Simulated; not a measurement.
# Cu2K2O4, a composed functional: a self-consistent calculation at fixed positions

Program: an electronic-structure code (development build), plane waves with its own PAW datasets. The cell matches entry 1530993 of the Crystallography Open Database, at 1.038 times its volume per atom.

## Input

Lengths are in Å, energies in eV and positions fractional. Keys for the starting density, mixing and convergence are left out.

```yaml
crystal:
  lattice:
    - [2.21449187, 5.92167779, 0.0]
    - [2.21449187, -5.92167779, 0.0]
    - [0.0, 0.0, -5.48384112]
  atoms:
    - { symbol: Cu, position: [0.0059, 0.9941, 0.75] }
    - { symbol: Cu, position: [0.9941, 0.0059, 0.25] }
    - { symbol: K, position: [0.3005, 0.6995, 0.75] }
    - { symbol: K, position: [0.6995, 0.3005, 0.25] }
    - { symbol: O, position: [0.1049, 0.8951, 0.0] }
    - { symbol: O, position: [0.8951, 0.1049, 0.5] }
    - { symbol: O, position: [0.8951, 0.1049, 0.0] }
    - { symbol: O, position: [0.1049, 0.8951, 0.5] }
kpoints:
  mp_grid: { grid: [4, 4, 4], shift: [0.0, 0.0, 0.5] }
magnetization:
  spin_polarized: false
scf:
  occupations: { method: fermi_dirac }
  lower_state_search: "off"
hamiltonian:
  pseudopotentials: { kind: paw }
  xc: { exchange: { rpbe: 0.33, pbe: 0.67 }, correlation: lyp }
basis:
  ecutwfc: 420
```

## Result

- Free energy: -18609.4558 eV per cell, -2326.1820 eV per atom (its zero depends on the PAW datasets)
- Energy extrapolated to zero smearing: -18609.4519 eV per cell
- Valence electrons: 80
- k-points at the start of the run: 14
- Spin: not polarised

Electrons near each atom are the smooth valence density's integral over a sphere (radii in Å: Cu 1.40, K 1.40, O 0.95). The spheres may overlap, only waves up to 11 Å⁻¹ are summed, and the values aren't ionic charges.

| Atom | Electrons |
|---|---|
| Cu 1 | 19.73 |
| Cu 2 | 19.73 |
| K 3 | 7.85 |
| K 4 | 7.85 |
| O 5 | 5.62 |
| O 6 | 5.62 |
| O 7 | 5.62 |
| O 8 | 5.62 |

Long-wave Fourier components of the smooth valence density, as its integral over the cell times exp(-iG·r), in electrons:

| h k l | d, Å | Re | Im |
|---|---|---|---|
| 1 -1 0 | 5.922 | 28.4 | 0.00 |
| 0 1 0 | 4.148 | 44.8 | 0.00 |
| 1 0 0 | 4.148 | 44.8 | 0.00 |
| 1 -1 1 | 4.024 | -5.08 | 0.00 |
| 1 -1 -1 | 4.024 | 5.08 | 0.00 |
| 0 1 1 | 3.308 | -11.6 | 0.00 |
| 0 1 -1 | 3.308 | 11.6 | 0.00 |
| 1 0 1 | 3.308 | 11.6 | 0.00 |
| 1 0 -1 | 3.308 | -11.6 | 0.00 |
| 2 -2 0 | 2.961 | 15.4 | 0.00 |
| 1 -2 0 | 2.947 | 29.3 | 0.00 |
| 2 -1 0 | 2.947 | 29.3 | 0.00 |
| 0 0 2 | 2.742 | -19.8 | 0.00 |
| 2 -2 1 | 2.605 | 12.4 | 0.00 |

This state isn't known to be the ground state.
